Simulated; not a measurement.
# Ba3In2O5Ni, a composed functional: a self-consistent calculation at fixed positions

Program: an electronic-structure code (development build), plane waves with its own PAW datasets. The cell is a crystal's, with a point defect. It was generated, and needn't be a real material.

## Input

Lengths are in Å, energies in eV and positions fractional. Keys for the starting density, mixing and convergence are left out.

```yaml
crystal:
  lattice:
    - [0.008961, 4.192422, -0.031433]
    - [4.152636, 0.008961, 0.000705]
    - [2.078971, 2.182165, -10.754297]
  atoms:
    - { symbol: Ba, position: [0.494357, 0.492573, 0.002093] }
    - { symbol: Ba, position: [0.299574, 0.322571, 0.36499] }
    - { symbol: Ba, position: [0.689736, 0.684994, 0.628427] }
    - { symbol: In, position: [0.079723, 0.101118, 0.795638] }
    - { symbol: In, position: [0.905178, 0.895894, 0.198539] }
    - { symbol: O, position: [0.582539, 0.080395, 0.834371] }
    - { symbol: Ni, position: [0.082439, 0.581707, 0.833715] }
    - { symbol: O, position: [0.43578, 0.920442, 0.164869] }
    - { symbol: O, position: [0.916538, 0.417904, 0.162377] }
    - { symbol: O, position: [0.202329, 0.208405, 0.600997] }
    - { symbol: O, position: [0.801757, 0.79514, 0.396968] }
kpoints:
  mp_grid: { grid: [5, 5, 2], shift: [0.5, 0.5, 0.0] }
magnetization:
  spin_polarized: false
scf:
  occupations: { method: gaussian, width: 0.1345 }
  lower_state_search: "off"
hamiltonian:
  pseudopotentials: { kind: paw }
  xc: { exchange: { pbe: 0.67, slater: 0.33 }, correlation: pbe }
basis:
  ecutwfc: 420
```

## Result

- Free energy: -37298.4411 eV per cell, -3390.7674 eV per atom (its zero depends on the PAW datasets)
- Energy extrapolated to zero smearing: -37298.4356 eV per cell
- Valence electrons: 104
- k-points at the start of the run: 26
- Spin: not polarised

Electrons near each atom are the smooth valence density's integral over a sphere (radii in Å: Ba 1.40, In 1.40, O 0.95, Ni 1.38). The spheres may overlap, only waves up to 11 Å⁻¹ are summed, and the values aren't ionic charges.

| Atom | Electrons |
|---|---|
| Ba 1 | 7.50 |
| Ba 2 | 7.38 |
| Ba 3 | 7.43 |
| In 4 | 12.34 |
| In 5 | 11.79 |
| O 6 | 5.58 |
| Ni 7 | 18.35 |
| O 8 | 5.64 |
| O 9 | 5.64 |
| O 10 | 5.58 |
| O 11 | 5.58 |

Long-wave Fourier components of the smooth valence density, as its integral over the cell times exp(-iG·r), in electrons:

| h k l | d, Å | Re | Im |
|---|---|---|---|
| 0 0 1 | 10.738 | 12.6 | 9.92 |
| 0 0 2 | 5.369 | -24.6 | 8.46 |
| 1 0 1 | 4.126 | 16.2 | 6.37 |
| 1 0 0 | 4.103 | 18.7 | -4.15 |
| 0 1 0 | 4.077 | -1.12 | 4.97 |
| 0 1 1 | 4.077 | 0.40 | -5.10 |
| 1 0 2 | 3.642 | -10.3 | 10.1 |
| 1 0 -1 | 3.594 | -9.00 | -10.0 |
| 0 1 -1 | 3.593 | -9.62 | 9.32 |
| 0 1 2 | 3.591 | -10.0 | -10.0 |
| 0 0 3 | 3.579 | -28.2 | -0.78 |
| 1 0 3 | 3.023 | -22.9 | 1.96 |
| 0 1 -2 | 2.986 | -7.27 | 4.83 |
| 0 1 3 | 2.985 | -7.46 | -5.36 |

This state isn't known to be the ground state.
